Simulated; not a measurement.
# Fe2Cl2O2Ir6Hf2, r2SCAN: a self-consistent calculation at fixed positions

Program: an electronic-structure code (development build), plane waves with its own PAW datasets. The cell is a stack of two films. It was generated, and needn't be a real material.

## Input

Lengths are in Å, energies in eV and positions fractional. Keys for the starting density, mixing and convergence are left out.

```yaml
crystal:
  lattice:
    - [6.751619, 0.091973, 0.013847]
    - [0.05034, 3.698984, -0.019675]
    - [0.020107, -0.052201, 9.730073]
  atoms:
    - { symbol: Fe, position: [0.649787, 0.198881, 0.106904] }
    - { symbol: Fe, position: [0.459365, 0.704567, 0.314436] }
    - { symbol: Cl, position: [0.868088, 0.71163, 0.105165] }
    - { symbol: Cl, position: [0.251532, 0.19562, 0.310115] }
    - { symbol: O, position: [0.469169, 0.683384, 0.101738] }
    - { symbol: O, position: [0.638955, 0.214063, 0.308606] }
    - { symbol: Ir, position: [0.216375, 0.915757, 0.478145] }
    - { symbol: Ir, position: [0.723825, 0.921652, 0.743017] }
    - { symbol: Ir, position: [0.473341, 0.411233, 0.61302] }
    - { symbol: Ir, position: [0.967526, 0.41954, 0.877483] }
    - { symbol: Ir, position: [0.967643, 0.411611, 0.610718] }
    - { symbol: Ir, position: [0.465637, 0.404561, 0.875322] }
    - { symbol: Hf, position: [0.719464, 0.909215, 0.480549] }
    - { symbol: Hf, position: [0.215838, 0.900992, 0.744627] }
kpoints:
  mp_grid: { grid: [3, 5, 2], shift: [0.0, 0.5, 0.0] }
magnetization:
  spin_polarized: false
scf:
  occupations: { method: fermi_dirac }
  lower_state_search: "off"
hamiltonian:
  pseudopotentials: { kind: paw }
  xc: r2scan
basis:
  ecutwfc: 500
```

## Result

- Free energy: -115429.2832 eV per cell, -8244.9488 eV per atom (its zero depends on the PAW datasets)
- Energy extrapolated to zero smearing: -115429.0846 eV per cell
- Valence electrons: 212
- k-points at the start of the run: 16
- Spin: not polarised

Electrons near each atom are the smooth valence density's integral over a sphere (radii in Å: Fe 1.40, Cl 1.28, O 0.95, Ir 1.40, Hf 1.40). The spheres may overlap, only waves up to 11 Å⁻¹ are summed, and the values aren't ionic charges.

| Atom | Electrons |
|---|---|
| Fe 1 | 15.61 |
| Fe 2 | 15.97 |
| Cl 3 | 6.28 |
| Cl 4 | 6.81 |
| O 5 | 5.53 |
| O 6 | 5.68 |
| Ir 7 | 16.54 |
| Ir 8 | 15.96 |
| Ir 9 | 16.06 |
| Ir 10 | 15.86 |
| Ir 11 | 16.07 |
| Ir 12 | 15.82 |
| Hf 13 | 24.17 |
| Hf 14 | 24.09 |

Long-wave Fourier components of the smooth valence density, as its integral over the cell times exp(-iG·r), in electrons:

| h k l | d, Å | Re | Im |
|---|---|---|---|
| 0 0 1 | 9.730 | -32.3 | 36.3 |
| 1 0 0 | 6.750 | -27.0 | 10.4 |
| 1 0 1 | 5.557 | 13.2 | 29.3 |
| 1 0 -1 | 5.535 | -12.8 | -19.5 |
| 0 0 2 | 4.865 | -7.50 | -0.12 |
| 1 0 2 | 3.955 | 20.0 | 18.6 |
| 1 0 -2 | 3.938 | -8.56 | 23.3 |
| 0 1 0 | 3.698 | 12.8 | 8.70 |
| 0 1 -1 | 3.469 | -26.7 | -16.1 |
| 0 1 1 | 3.444 | -21.8 | -23.0 |
| 2 0 0 | 3.375 | -7.91 | -10.3 |
| 1 1 0 | 3.281 | 12.6 | 2.01 |
| 0 0 3 | 3.243 | -17.1 | -16.5 |
| 1 -1 0 | 3.206 | -9.34 | 5.30 |

This state isn't known to be the ground state.
